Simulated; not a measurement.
# CuEuO2, PBE: a self-consistent calculation at fixed positions

Program: an electronic-structure code (development build), plane waves with its own PAW datasets. The cell matches entry 9008173 of the Crystallography Open Database, at 1.049 times its volume per atom.

## Input

Lengths are in Å, energies in eV and positions fractional. Keys for the starting density, mixing and convergence are left out.

```yaml
crystal:
  lattice:
    - [1.844282, 3.194389, 0.0]
    - [-1.844282, 3.194389, 0.0]
    - [0.0, -2.129592, 5.7818]
  atoms:
    - { symbol: Cu, position: [0.0, 0.0, 0.0] }
    - { symbol: Eu, position: [0.5, 0.5, 0.5] }
    - { symbol: O, position: [0.108, 0.108, 0.324] }
    - { symbol: O, position: [0.892, 0.892, 0.676] }
kpoints:
  mp_grid: { grid: [6, 6, 3], shift: [0.0, 0.0, 0.5] }
magnetization:
  spin_polarized: false
scf:
  occupations: { method: fermi_dirac }
  lower_state_search: "off"
hamiltonian:
  pseudopotentials: { kind: paw }
  xc: pbe
basis:
  ecutwfc: 420
```

## Result

- Free energy: -16523.7074 eV per cell, -4130.9268 eV per atom (its zero depends on the PAW datasets)
- Energy extrapolated to zero smearing: -16523.3413 eV per cell
- Valence electrons: 48
- k-points at the start of the run: 34
- Spin: not polarised

Electrons near each atom are the smooth valence density's integral over a sphere (radii in Å: Cu 1.40, Eu 1.40, O 0.95). The spheres may overlap, only waves up to 11 Å⁻¹ are summed, and the values aren't ionic charges.

| Atom | Electrons |
|---|---|
| Cu 1 | 18.77 |
| Eu 2 | 14.76 |
| O 3 | 5.67 |
| O 4 | 5.67 |

Long-wave Fourier components of the smooth valence density, as its integral over the cell times exp(-iG·r), in electrons:

| h k l | d, Å | Re | Im |
|---|---|---|---|
| 0 0 1 | 5.782 | -1.67 | 0.00 |
| 1 0 0 | 3.142 | 12.0 | 0.00 |
| 0 1 0 | 3.142 | 12.0 | 0.00 |
| 1 1 -1 | 3.142 | 12.0 | 0.00 |
| 1 0 -1 | 2.998 | 26.0 | 0.00 |
| 0 1 -1 | 2.998 | 26.0 | 0.00 |
| 1 1 0 | 2.998 | 26.0 | 0.00 |
| 0 0 2 | 2.891 | 18.4 | 0.00 |
| 0 1 1 | 2.572 | 14.4 | 0.00 |
| 1 0 1 | 2.572 | 14.4 | 0.00 |
| 1 1 -2 | 2.572 | 14.4 | 0.00 |
| 0 1 -2 | 2.350 | -1.83 | 0.00 |
| 1 0 -2 | 2.350 | -1.83 | 0.00 |
| 1 1 1 | 2.350 | -1.83 | 0.00 |

This state isn't known to be the ground state.
